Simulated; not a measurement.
# N4B4Y2, r2SCAN: a self-consistent calculation at fixed positions

Program: an electronic-structure code (development build), plane waves with its own PAW datasets. The cell is a known structure type with other elements put in, then strained and with its atoms displaced. It was generated, and needn't be a real material.

## Input

Lengths are in Å, energies in eV and positions fractional. Keys for the starting density, mixing and convergence are left out.

```yaml
crystal:
  lattice:
    - [-0.000339, 4.186643, 2.606102]
    - [-0.015647, -4.209108, 2.642223]
    - [4.98126, 0.020198, -2.639217]
  atoms:
    - { symbol: "N", position: [0.670811, 0.509034, 0.94708] }
    - { symbol: "N", position: [0.011911, 0.708984, 0.46234] }
    - { symbol: "N", position: [0.312839, 0.543319, 0.015544] }
    - { symbol: "N", position: [0.992682, 0.252607, 0.48213] }
    - { symbol: B, position: [0.649329, 0.752066, 0.218176] }
    - { symbol: B, position: [0.05778, 0.429531, 0.218571] }
    - { symbol: B, position: [0.353294, 0.233516, 0.763209] }
    - { symbol: B, position: [0.933744, 0.594932, 0.77385] }
    - { symbol: "Y", position: [0.344576, 0.075401, 0.247205] }
    - { symbol: "Y", position: [0.589936, 0.899579, 0.798141] }
kpoints:
  mp_grid: { grid: [5, 5, 4], shift: [0.0, 0.0, 0.0] }
magnetization:
  spin_polarized: false
scf:
  occupations: { method: gaussian, width: 0.0714 }
  lower_state_search: "off"
hamiltonian:
  pseudopotentials: { kind: paw }
  xc: r2scan
basis:
  ecutwfc: 500
```

## Result

- Free energy: -9875.9239 eV per cell, -987.5924 eV per atom (its zero depends on the PAW datasets)
- Energy extrapolated to zero smearing: -9875.9200 eV per cell
- Valence electrons: 54
- k-points at the start of the run: 51
- Spin: not polarised

Electrons near each atom are the smooth valence density's integral over a sphere (radii in Å: N 1.02, B 1.15, Y 1.40). The spheres may overlap, only waves up to 11 Å⁻¹ are summed, and the values aren't ionic charges.

| Atom | Electrons |
|---|---|
| N 1 | 5.18 |
| N 2 | 4.65 |
| N 3 | 5.06 |
| N 4 | 4.56 |
| B 5 | 3.32 |
| B 6 | 2.68 |
| B 7 | 3.29 |
| B 8 | 2.52 |
| Y 9 | 8.93 |
| Y 10 | 9.06 |

Long-wave Fourier components of the smooth valence density, as its integral over the cell times exp(-iG·r), in electrons:

| h k l | d, Å | Re | Im |
|---|---|---|---|
| 0 0 1 | 4.973 | 3.82 | -0.76 |
| 1 -1 0 | 4.198 | -1.91 | -0.08 |
| 0 1 -1 | 4.086 | -0.48 | 4.03 |
| 0 1 0 | 4.064 | 0.02 | 2.37 |
| 1 0 -1 | 4.054 | -3.49 | 4.67 |
| 1 0 0 | 4.044 | -3.89 | -2.28 |
| 1 -1 1 | 3.213 | -2.61 | 1.77 |
| 1 -1 -1 | 3.202 | 8.30 | 2.32 |
| 0 1 -2 | 2.671 | -9.42 | -0.08 |
| 1 0 -2 | 2.659 | 11.8 | 1.79 |
| 0 1 1 | 2.653 | -7.39 | 1.21 |
| 1 0 1 | 2.651 | -15.5 | -2.10 |
| 1 1 -1 | 2.624 | 3.41 | -0.35 |
| 0 0 2 | 2.487 | -0.41 | 5.06 |

This state isn't known to be the ground state.
